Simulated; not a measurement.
# Rb3Au3Sb2, PBE with spin-orbit coupling: a self-consistent calculation at fixed positions

Program: an electronic-structure code (development build), plane waves with its own PAW datasets. The cell matches entry 1510512 of the Crystallography Open Database, at 1.031 times its volume per atom.

## Input

Lengths are in Å, energies in eV and positions fractional. Keys for the starting density, mixing and convergence are left out.

```yaml
crystal:
  lattice:
    - [3.254274, 5.636566, 0.0]
    - [-3.254274, 5.636566, 0.0]
    - [-3.254274, 1.878852, 7.303554]
  atoms:
    - { symbol: Rb, position: [0.5, 0.0, 0.5] }
    - { symbol: Rb, position: [0.0813, 0.8374, 0.2439] }
    - { symbol: Rb, position: [0.9187, 0.1626, 0.7561] }
    - { symbol: Au, position: [0.5, 0.5, 0.0] }
    - { symbol: Au, position: [0.0, 0.5, 0.0] }
    - { symbol: Au, position: [0.5, 0.0, 0.0] }
    - { symbol: Sb, position: [0.2471, 0.5058, 0.7413] }
    - { symbol: Sb, position: [0.7529, 0.4942, 0.2587] }
kpoints:
  mp_grid: { grid: [4, 4, 3], shift: [0.0, 0.5, 0.5] }
magnetization:
  noncollinear: true
  spin_orbit: true
scf:
  occupations: { method: gaussian, width: 0.0156 }
hamiltonian:
  pseudopotentials: { kind: paw_fr }
  xc: pbe
basis:
  ecutwfc: 420
```

## Result

- Free energy: -62341.3868 eV per cell, -7792.6734 eV per atom (its zero depends on the PAW datasets)
- Energy extrapolated to zero smearing: -62341.3868 eV per cell
- Valence electrons: 114
- k-points at the start of the run: 16
- Spin: spinor wavefunctions, with every site's spin moment under 0.01 μB

Electrons near each atom are the smooth valence density's integral over a sphere (radii in Å: Rb 1.40, Au 1.40, Sb 1.40). The spheres may overlap, only waves up to 11 Å⁻¹ are summed, and the values aren't ionic charges.

| Atom | Electrons |
|---|---|
| Rb 1 | 7.44 |
| Rb 2 | 7.48 |
| Rb 3 | 7.48 |
| Au 4 | 17.83 |
| Au 5 | 17.83 |
| Au 6 | 17.83 |
| Sb 7 | 13.24 |
| Sb 8 | 13.24 |

Long-wave Fourier components of the smooth valence density, as its integral over the cell times exp(-iG·r), in electrons:

| h k l | d, Å | Re | Im |
|---|---|---|---|
| 0 0 1 | 7.304 | 43.9 | 0.00 |
| 0 1 1 | 5.459 | -10.8 | 0.00 |
| 1 1 0 | 5.459 | -10.8 | 0.00 |
| 1 0 0 | 5.459 | -10.8 | 0.00 |
| 1 1 1 | 5.012 | -27.0 | 0.00 |
| 0 1 0 | 5.012 | -27.0 | 0.00 |
| 1 0 -1 | 5.012 | -27.0 | 0.00 |
| 0 1 2 | 3.928 | 7.75 | 0.00 |
| 1 1 -1 | 3.928 | 7.75 | 0.00 |
| 1 0 1 | 3.928 | 7.75 | 0.00 |
| 0 0 2 | 3.652 | 15.0 | 0.00 |
| 0 1 -1 | 3.460 | -24.1 | 0.00 |
| 1 0 -2 | 3.460 | -24.1 | 0.00 |
| 1 1 2 | 3.460 | -24.1 | 0.00 |

This state isn't known to be the ground state.
